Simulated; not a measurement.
# Si, r2SCAN: a self-consistent calculation at fixed positions

Program: an electronic-structure code (development build), plane waves with its own PAW datasets. The system is an isolated atom, molecule or cluster in a periodic box.

## Input

Lengths are in Å, energies in eV and positions fractional. Keys for the starting density, mixing and convergence are left out.

```yaml
crystal:
  lattice:
    - [7.845063, 0.0, 0.0]
    - [0.0, 7.845063, 0.0]
    - [0.0, 0.0, 7.845063]
  atoms:
    - { symbol: Si, position: [0.5, 0.5, 0.5], spin: 2.0 }
kpoints:
  mp_grid: { grid: [1, 1, 1], shift: [0.0, 0.0, 0.0] }
magnetization:
  spin_polarized: true
scf:
  occupations: { method: gaussian, width: 0.1512 }
hamiltonian:
  pseudopotentials: { kind: paw }
  xc: r2scan
basis:
  ecutwfc: 500
```

## Result

- Free energy: -634.3810 eV per cell, -634.3810 eV per atom (its zero depends on the PAW datasets)
- Energy extrapolated to zero smearing: -634.3810 eV per cell
- Valence electrons: 4
- k-points at the start of the run: 1 (the crystal's symmetry wasn't imposed)
- Spin: collinear
- Total spin moment of the cell: about 2.0 μB

Electrons near each atom are the smooth valence density's integral over a sphere (radii in Å: Si 1.40). The spheres may overlap, only waves up to 11 Å⁻¹ are summed, and the values aren't ionic charges. The spin moments are the program's own, from other spheres that don't overlap.

| Atom | Electrons | Spin moment, μB |
|---|---|---|
| Si 1 | 2.56 | 1.99 |

Long-wave Fourier components of the smooth valence density, as its integral over the cell times exp(-iG·r), in electrons:

| h k l | d, Å | Re | Im |
|---|---|---|---|
| 0 0 1 | 7.845 | -3.24 | 0.00 |
| 0 1 0 | 7.845 | -3.24 | 0.00 |
| 1 0 0 | 7.845 | -3.24 | 0.00 |
| 0 1 1 | 5.547 | 2.50 | 0.00 |
| 0 1 -1 | 5.547 | 2.77 | 0.00 |
| 1 0 1 | 5.547 | 2.50 | 0.00 |
| 1 0 -1 | 5.547 | 2.77 | 0.00 |
| 1 1 0 | 5.547 | 2.77 | 0.00 |
| 1 -1 0 | 5.547 | 2.50 | 0.00 |
| 1 1 1 | 4.529 | -2.03 | 0.00 |
| 1 1 -1 | 4.529 | -2.49 | 0.00 |
| 1 -1 1 | 4.529 | -2.03 | 0.00 |
| 1 -1 -1 | 4.529 | -2.03 | 0.00 |
| 0 0 2 | 3.922 | 1.75 | 0.00 |

This state isn't known to be the ground state.
